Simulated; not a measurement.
# S4GeHgCu2, PBE: a self-consistent calculation at fixed positions

Program: an electronic-structure code (development build), plane waves with its own PAW datasets. The cell is strained, with displaced atoms. It was generated, and needn't be a real material.

## Input

Lengths are in Å, energies in eV and positions fractional. Keys for the starting density, mixing and convergence are left out.

```yaml
crystal:
  lattice:
    - [-0.056859, 5.663107, 0.079183]
    - [5.405063, -0.056859, -0.201273]
    - [2.867447, 2.727061, -5.402974]
  atoms:
    - { symbol: S, position: [0.400006, 0.401746, 0.748034] }
    - { symbol: S, position: [0.567381, 0.06524, 0.280672] }
    - { symbol: S, position: [0.914326, 0.842642, 0.711015] }
    - { symbol: S, position: [0.153941, 0.61915, 0.275319] }
    - { symbol: Ge, position: [0.505541, 0.508042, 0.983846] }
    - { symbol: Hg, position: [0.038767, 0.011158, 0.03117] }
    - { symbol: Cu, position: [0.69429, 0.189981, 0.554851] }
    - { symbol: Cu, position: [0.244128, 0.744709, 0.525541] }
kpoints:
  mp_grid: { grid: [4, 4, 4], shift: [0.5, 0.0, 0.0] }
magnetization:
  spin_polarized: false
scf:
  occupations: { method: gaussian, width: 0.0421 }
  lower_state_search: "off"
hamiltonian:
  pseudopotentials: { kind: paw }
  xc: pbe
basis:
  ecutwfc: 420
```

## Result

- Free energy: -34967.2398 eV per cell, -4370.9050 eV per atom (its zero depends on the PAW datasets)
- Energy extrapolated to zero smearing: -34967.2398 eV per cell
- Valence electrons: 96
- k-points at the start of the run: 32
- Spin: not polarised

Electrons near each atom are the smooth valence density's integral over a sphere (radii in Å: S 1.32, Ge 1.40, Hg 1.40, Cu 1.40). The spheres may overlap, only waves up to 11 Å⁻¹ are summed, and the values aren't ionic charges.

| Atom | Electrons |
|---|---|
| S 1 | 5.63 |
| S 2 | 5.55 |
| S 3 | 5.53 |
| S 4 | 5.40 |
| Ge 5 | 13.01 |
| Hg 6 | 18.74 |
| Cu 7 | 18.37 |
| Cu 8 | 19.48 |

Long-wave Fourier components of the smooth valence density, as its integral over the cell times exp(-iG·r), in electrons:

| h k l | d, Å | Re | Im |
|---|---|---|---|
| 0 0 1 | 5.330 | -7.51 | 6.46 |
| 1 0 0 | 5.056 | -2.24 | -6.73 |
| 0 1 1 | 4.960 | 0.81 | -7.79 |
| 1 0 1 | 4.944 | 3.40 | -6.60 |
| 0 1 0 | 4.677 | 9.88 | 2.93 |
| 1 -1 0 | 3.942 | -6.93 | -2.77 |
| 1 1 1 | 3.868 | -7.56 | -10.4 |
| 1 -1 -1 | 3.285 | 51.0 | -4.73 |
| 1 1 2 | 3.182 | 49.1 | -21.0 |
| 1 1 0 | 3.082 | 47.0 | 16.1 |
| 0 1 2 | 3.072 | 2.88 | -8.59 |
| 1 -1 1 | 3.066 | 51.7 | -0.55 |
| 1 0 -1 | 3.047 | 10.2 | 2.61 |
| 1 0 2 | 2.973 | 3.16 | -9.19 |

This state isn't known to be the ground state.
